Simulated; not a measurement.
# Co2N2, PBE +U: a self-consistent calculation at fixed positions

Program: an electronic-structure code (development build), plane waves with its own PAW datasets. The cell is a known structure type with other elements put in, at an estimated volume. It was generated, and needn't be a real material.

## Input

Lengths are in Å, energies in eV and positions fractional. Keys for the starting density, mixing and convergence are left out.

```yaml
crystal:
  lattice:
    - [3.9981849, 1.99909245, 1.99909245]
    - [1.99909245, 3.9981849, 1.99909245]
    - [1.99909245, 1.99909245, 3.9981849]
  atoms:
    - { symbol: Co, position: [0.0, 0.0, 0.0], spin: 3.0 }
    - { symbol: Co, position: [0.5, 0.5, 0.5], spin: 3.0 }
    - { symbol: "N", position: [0.25, 0.25, 0.25] }
    - { symbol: "N", position: [0.75, 0.75, 0.75] }
kpoints:
  mp_grid: { grid: [7, 7, 7], shift: [0.5, 0.5, 0.5] }
magnetization:
  spin_polarized: true
scf:
  occupations: { method: gaussian, width: 0.0416 }
hamiltonian:
  pseudopotentials: { kind: paw }
  xc: pbe
  hubbard:
    sites: [{ species: Co, l: d, u_eff: 3.19 }]
    projectors: all-electron-ortho-atomic
basis:
  ecutwfc: 420
```

## Result

- Free energy: -11014.4263 eV per cell, -2753.6066 eV per atom (its zero depends on the PAW datasets)
- Energy extrapolated to zero smearing: -11014.4251 eV per cell
- Valence electrons: 44
- k-points at the start of the run: 172 (the crystal's symmetry wasn't imposed)
- Spin: collinear, with every site's spin moment under 0.01 μB

Electrons near each atom are the smooth valence density's integral over a sphere (radii in Å: Co 1.39, N 1.02). The spheres may overlap, only waves up to 11 Å⁻¹ are summed, and the values aren't ionic charges.

| Atom | Electrons |
|---|---|
| Co 1 | 17.51 |
| Co 2 | 17.51 |
| N 3 | 4.96 |
| N 4 | 4.96 |

Long-wave Fourier components of the smooth valence density, as its integral over the cell times exp(-iG·r), in electrons:

| h k l | d, Å | Re | Im |
|---|---|---|---|
| 0 1 1 | 2.308 | 16.3 | 0.00 |
| 1 0 1 | 2.308 | 16.3 | 0.00 |
| 1 1 0 | 2.308 | 16.3 | 0.00 |
| 2 2 2 | 2.308 | 16.3 | 0.00 |
| 1 1 2 | 1.999 | 23.2 | 0.00 |
| 1 2 1 | 1.999 | 23.2 | 0.00 |
| 2 1 1 | 1.999 | 23.2 | 0.00 |
| 1 0 -1 | 1.414 | 14.9 | 0.00 |
| 1 -1 0 | 1.414 | 14.9 | 0.00 |
| 0 1 -1 | 1.414 | 14.9 | 0.00 |
| 2 3 3 | 1.414 | 14.8 | 0.00 |
| 3 2 3 | 1.414 | 14.8 | 0.00 |
| 3 3 2 | 1.414 | 14.8 | 0.00 |
| 1 3 2 | 1.206 | 9.25 | 0.00 |

This state isn't known to be the ground state.
